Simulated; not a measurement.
# Cs4F8O2Te2, PBE: a self-consistent calculation at fixed positions

Program: an electronic-structure code (development build), plane waves with its own PAW datasets. The cell is strained, with displaced atoms. It was generated, and needn't be a real material.

## Input

Lengths are in Å, energies in eV and positions fractional. Keys for the starting density, mixing and convergence are left out.

```yaml
crystal:
  lattice:
    - [6.67643, -0.015285, 0.024927]
    - [3.354928, -7.324686, -0.013994]
    - [-0.026699, -0.025918, -7.18137]
  atoms:
    - { symbol: Cs, position: [0.588183, 0.862889, 0.748759] }
    - { symbol: Cs, position: [0.41943, 0.141767, 0.246876] }
    - { symbol: F, position: [0.118905, 0.219158, 0.942852] }
    - { symbol: F, position: [0.874223, 0.790134, 0.451495] }
    - { symbol: F, position: [0.331135, 0.778155, 0.062092] }
    - { symbol: F, position: [0.659919, 0.230201, 0.550434] }
    - { symbol: F, position: [0.887528, 0.789351, 0.058067] }
    - { symbol: F, position: [0.131541, 0.211089, 0.548611] }
    - { symbol: F, position: [0.680269, 0.204333, 0.944077] }
    - { symbol: F, position: [0.326677, 0.791658, 0.444213] }
    - { symbol: Cs, position: [0.243764, 0.50503, 0.746226] }
    - { symbol: Cs, position: [0.751884, 0.477608, 0.235818] }
    - { symbol: O, position: [0.785539, 0.458632, 0.752571] }
    - { symbol: O, position: [0.226959, 0.542216, 0.246705] }
    - { symbol: Te, position: [0.89428, 0.203827, 0.754203] }
    - { symbol: Te, position: [0.089623, 0.792285, 0.236039] }
kpoints:
  mp_grid: { grid: [3, 3, 3], shift: [0.5, 0.0, 0.5] }
magnetization:
  spin_polarized: false
scf:
  occupations: { method: fermi_dirac }
  lower_state_search: "off"
hamiltonian:
  pseudopotentials: { kind: paw }
  xc: pbe
basis:
  ecutwfc: 420
```

## Result

- Free energy: -44253.4443 eV per cell, -2765.8403 eV per atom (its zero depends on the PAW datasets)
- Energy extrapolated to zero smearing: -44253.4443 eV per cell
- Valence electrons: 136
- k-points at the start of the run: 14
- Spin: not polarised

Electrons near each atom are the smooth valence density's integral over a sphere (radii in Å: Cs 1.40, F 0.96, O 0.95, Te 1.40). The spheres may overlap, only waves up to 11 Å⁻¹ are summed, and the values aren't ionic charges.

| Atom | Electrons |
|---|---|
| Cs 1 | 6.71 |
| Cs 2 | 6.71 |
| F 3 | 6.71 |
| F 4 | 6.69 |
| F 5 | 6.72 |
| F 6 | 6.70 |
| F 7 | 6.79 |
| F 8 | 6.68 |
| F 9 | 6.73 |
| F 10 | 6.68 |
| Cs 11 | 6.70 |
| Cs 12 | 6.69 |
| O 13 | 5.66 |
| O 14 | 5.70 |
| Te 15 | 14.44 |
| Te 16 | 14.74 |

Long-wave Fourier components of the smooth valence density, as its integral over the cell times exp(-iG·r), in electrons:

| h k l | d, Å | Re | Im |
|---|---|---|---|
| 0 1 0 | 7.317 | 3.28 | -0.88 |
| 0 0 1 | 7.181 | 1.73 | -0.45 |
| 1 1 0 | 6.085 | 16.8 | 2.08 |
| 1 0 0 | 6.063 | 19.3 | 0.72 |
| 0 1 1 | 5.144 | 33.9 | 0.76 |
| 0 1 -1 | 5.107 | -34.2 | 0.65 |
| 1 0 -1 | 4.655 | 23.4 | 0.47 |
| 1 1 -1 | 4.651 | -18.7 | 1.49 |
| 1 1 1 | 4.634 | 22.0 | -0.43 |
| 1 0 1 | 4.611 | -19.0 | 0.69 |
| 1 2 0 | 3.947 | -20.3 | 0.58 |
| 1 -1 0 | 3.930 | -16.9 | -0.28 |
| 0 2 0 | 3.658 | -45.1 | 1.49 |
| 0 0 2 | 3.591 | -10.1 | -2.51 |

This state isn't known to be the ground state.
